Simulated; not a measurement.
# P2O7Cu2, r2SCAN: a self-consistent calculation at fixed positions

Program: an electronic-structure code (development build), plane waves with its own PAW datasets. The cell is strained, with displaced atoms. It was generated, and needn't be a real material.

## Input

Lengths are in Å, energies in eV and positions fractional. Keys for the starting density, mixing and convergence are left out.

```yaml
crystal:
  lattice:
    - [3.316429, 3.986407, -0.018573]
    - [3.408397, -4.063748, 0.008036]
    - [1.463027, -0.002554, -4.314154]
  atoms:
    - { symbol: P, position: [0.200007, 0.206626, 0.088226] }
    - { symbol: P, position: [0.793435, 0.799135, 0.907275] }
    - { symbol: O, position: [0.994333, 0.004968, 0.000414] }
    - { symbol: O, position: [0.361083, 0.046093, 0.265384] }
    - { symbol: O, position: [0.944421, 0.642126, 0.731783] }
    - { symbol: O, position: [0.642815, 0.953124, 0.731637] }
    - { symbol: O, position: [0.060356, 0.359783, 0.265789] }
    - { symbol: O, position: [0.38127, 0.381213, 0.776994] }
    - { symbol: O, position: [0.623455, 0.621782, 0.217258] }
    - { symbol: Cu, position: [0.31503, 0.700834, 0.498494] }
    - { symbol: Cu, position: [0.695156, 0.314972, 0.494016] }
kpoints:
  mp_grid: { grid: [4, 4, 4], shift: [0.0, 0.0, 0.0] }
magnetization:
  spin_polarized: false
scf:
  occupations: { method: fermi_dirac }
  lower_state_search: "off"
hamiltonian:
  pseudopotentials: { kind: paw }
  xc: r2scan
basis:
  ecutwfc: 500
```

## Result

- Free energy: -18761.4324 eV per cell, -1705.5848 eV per atom (its zero depends on the PAW datasets)
- Energy extrapolated to zero smearing: -18761.3464 eV per cell
- Valence electrons: 90
- k-points at the start of the run: 36
- Spin: not polarised

Electrons near each atom are the smooth valence density's integral over a sphere (radii in Å: P 1.39, O 0.95, Cu 1.40). The spheres may overlap, only waves up to 11 Å⁻¹ are summed, and the values aren't ionic charges.

| Atom | Electrons |
|---|---|
| P 1 | 10.35 |
| P 2 | 10.52 |
| O 3 | 6.17 |
| O 4 | 5.95 |
| O 5 | 5.99 |
| O 6 | 6.01 |
| O 7 | 6.04 |
| O 8 | 5.95 |
| O 9 | 5.97 |
| Cu 10 | 18.90 |
| Cu 11 | 18.85 |

Long-wave Fourier components of the smooth valence density, as its integral over the cell times exp(-iG·r), in electrons:

| h k l | d, Å | Re | Im |
|---|---|---|---|
| 0 1 0 | 5.051 | -9.00 | 0.53 |
| 1 0 0 | 4.935 | -9.79 | 0.68 |
| 0 0 1 | 4.312 | -23.2 | -0.70 |
| 1 -1 0 | 4.024 | -10.7 | 0.14 |
| 0 1 1 | 3.784 | 8.70 | -0.44 |
| 1 0 1 | 3.754 | 9.44 | 0.09 |
| 1 1 0 | 3.182 | 15.9 | -2.16 |
| 1 1 1 | 3.079 | -44.5 | 1.74 |
| 1 -1 1 | 2.952 | 30.3 | 1.35 |
| 0 1 -1 | 2.934 | 18.9 | -0.88 |
| 1 -1 -1 | 2.932 | 30.3 | 0.14 |
| 1 0 -1 | 2.902 | 19.1 | -0.34 |
| 0 2 0 | 2.525 | -12.2 | 1.86 |
| 1 -2 0 | 2.494 | 17.1 | 2.00 |

This state isn't known to be the ground state.
